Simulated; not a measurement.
# Ir8Co4, PBE: a self-consistent calculation at fixed positions

Program: an electronic-structure code (development build), plane waves with its own PAW datasets. The cell is disordered. It was generated, and needn't be a real material.

## Input

Lengths are in Å, energies in eV and positions fractional. Keys for the starting density, mixing and convergence are left out.

```yaml
crystal:
  lattice:
    - [4.970333, 0.757977, -0.589626]
    - [-0.515437, 5.729372, -0.181448]
    - [0.541722, 0.618279, 5.599728]
  atoms:
    - { symbol: Ir, position: [0.866366, 0.493692, 0.939115] }
    - { symbol: Ir, position: [0.735605, 0.64499, 0.497054] }
    - { symbol: Ir, position: [0.105725, 0.891071, 0.476132] }
    - { symbol: Ir, position: [0.428448, 0.782501, 0.176664] }
    - { symbol: Ir, position: [0.599514, 0.921148, 0.796431] }
    - { symbol: Ir, position: [0.509099, 0.340144, 0.703832] }
    - { symbol: Ir, position: [0.973841, 0.907728, 0.059914] }
    - { symbol: Ir, position: [0.459294, 0.371702, 0.12288] }
    - { symbol: Co, position: [0.51757, 0.074674, 0.413665] }
    - { symbol: Co, position: [0.252886, 0.66798, 0.820971] }
    - { symbol: Co, position: [0.073754, 0.210744, 0.707965] }
    - { symbol: Co, position: [0.048882, 0.361837, 0.319899] }
kpoints:
  mp_grid: { grid: [4, 3, 3], shift: [0.0, 0.5, 0.0] }
magnetization:
  spin_polarized: false
scf:
  occupations: { method: fermi_dirac }
  lower_state_search: "off"
hamiltonian:
  pseudopotentials: { kind: paw }
  xc: pbe
basis:
  ecutwfc: 420
```

## Result

- Free energy: -115975.6513 eV per cell, -9664.6376 eV per atom (its zero depends on the PAW datasets)
- Energy extrapolated to zero smearing: -115975.3397 eV per cell
- Valence electrons: 204
- k-points at the start of the run: 19
- Spin: not polarised

Electrons near each atom are the smooth valence density's integral over a sphere (radii in Å: Ir 1.40, Co 1.39). The spheres may overlap, only waves up to 11 Å⁻¹ are summed, and the values aren't ionic charges.

| Atom | Electrons |
|---|---|
| Ir 1 | 16.42 |
| Ir 2 | 16.50 |
| Ir 3 | 16.44 |
| Ir 4 | 16.77 |
| Ir 5 | 16.59 |
| Ir 6 | 16.65 |
| Ir 7 | 16.35 |
| Ir 8 | 16.44 |
| Co 9 | 17.65 |
| Co 10 | 17.80 |
| Co 11 | 17.15 |
| Co 12 | 16.88 |

Long-wave Fourier components of the smooth valence density, as its integral over the cell times exp(-iG·r), in electrons:

| h k l | d, Å | Re | Im |
|---|---|---|---|
| 0 1 0 | 5.729 | -2.18 | 5.97 |
| 0 0 1 | 5.646 | -2.29 | 9.22 |
| 1 0 0 | 5.051 | -5.69 | -7.61 |
| 0 1 1 | 4.169 | -12.6 | 7.89 |
| 1 1 0 | 3.918 | -5.94 | -5.72 |
| 0 1 -1 | 3.889 | -16.4 | 14.0 |
| 1 0 -1 | 3.782 | 2.63 | -2.27 |
| 1 0 1 | 3.747 | -1.39 | 0.08 |
| 1 -1 0 | 3.672 | -2.65 | -2.06 |
| 1 1 1 | 3.281 | 15.5 | 15.4 |
| 1 1 -1 | 3.160 | 20.4 | 2.35 |
| 1 -1 -1 | 3.153 | 1.38 | 6.77 |
| 1 -1 1 | 3.008 | -6.36 | 10.8 |
| 0 2 0 | 2.865 | -7.06 | 25.0 |

This state isn't known to be the ground state.
